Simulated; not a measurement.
# Mg4Sn4Sr4, PBE with spin-orbit coupling: a self-consistent calculation at fixed positions

Program: an electronic-structure code (development build), plane waves with its own PAW datasets. The cell matches entry 1523525 of the Crystallography Open Database, at 1.015 times its volume per atom.

## Input

Lengths are in Å, energies in eV and positions fractional. Keys for the starting density, mixing and convergence are left out.

```yaml
crystal:
  lattice:
    - [8.21987, 0.0, 0.0]
    - [0.0, 4.943981, 0.0]
    - [0.0, 0.0, 8.792648]
  atoms:
    - { symbol: Mg, position: [0.644, 0.25, 0.066] }
    - { symbol: Mg, position: [0.856, 0.75, 0.566] }
    - { symbol: Mg, position: [0.144, 0.25, 0.434] }
    - { symbol: Mg, position: [0.356, 0.75, 0.934] }
    - { symbol: Sn, position: [0.278, 0.25, 0.108] }
    - { symbol: Sn, position: [0.222, 0.75, 0.608] }
    - { symbol: Sn, position: [0.778, 0.25, 0.392] }
    - { symbol: Sn, position: [0.722, 0.75, 0.892] }
    - { symbol: Sr, position: [0.511, 0.25, 0.688] }
    - { symbol: Sr, position: [0.989, 0.75, 0.188] }
    - { symbol: Sr, position: [0.011, 0.25, 0.812] }
    - { symbol: Sr, position: [0.489, 0.75, 0.312] }
kpoints:
  mp_grid: { grid: [3, 4, 2], shift: [0.0, 0.5, 0.5] }
magnetization:
  noncollinear: true
  spin_orbit: true
scf:
  occupations: { method: fermi_dirac }
hamiltonian:
  pseudopotentials: { kind: paw_fr }
  xc: pbe
basis:
  ecutwfc: 420
```

## Result

- Free energy: -45987.0888 eV per cell, -3832.2574 eV per atom (its zero depends on the PAW datasets)
- Energy extrapolated to zero smearing: -45987.0674 eV per cell
- Valence electrons: 136
- k-points at the start of the run: 4
- Spin: spinor wavefunctions, with every site's spin moment under 0.01 μB

Electrons near each atom are the smooth valence density's integral over a sphere (radii in Å: Mg 1.40, Sn 1.40, Sr 1.40). The spheres may overlap, only waves up to 11 Å⁻¹ are summed, and the values aren't ionic charges.

| Atom | Electrons |
|---|---|
| Mg 1 | 8.87 |
| Mg 2 | 8.87 |
| Mg 3 | 8.87 |
| Mg 4 | 8.87 |
| Sn 5 | 12.34 |
| Sn 6 | 12.34 |
| Sn 7 | 12.34 |
| Sn 8 | 12.34 |
| Sr 9 | 8.02 |
| Sr 10 | 8.02 |
| Sr 11 | 8.02 |
| Sr 12 | 8.02 |

Long-wave Fourier components of the smooth valence density, as its integral over the cell times exp(-iG·r), in electrons:

| h k l | d, Å | Re | Im |
|---|---|---|---|
| 1 0 1 | 6.005 | -14.8 | 0.00 |
| 1 0 -1 | 6.005 | -14.8 | 0.00 |
| 0 0 2 | 4.396 | 12.5 | 0.00 |
| 0 1 1 | 4.309 | -15.9 | 0.00 |
| 0 1 -1 | 4.309 | 15.9 | 0.00 |
| 2 0 0 | 4.110 | -21.6 | 0.00 |
| 1 0 2 | 3.877 | -19.0 | 0.00 |
| 1 0 -2 | 3.877 | 19.0 | 0.00 |
| 1 1 1 | 3.817 | -8.38 | 0.00 |
| 1 1 -1 | 3.817 | -8.38 | 0.00 |
| 1 -1 1 | 3.817 | 8.38 | 0.00 |
| 1 -1 -1 | 3.817 | 8.38 | 0.00 |
| 2 0 1 | 3.723 | -0.70 | 0.00 |
| 2 0 -1 | 3.723 | 0.70 | 0.00 |

This state isn't known to be the ground state.
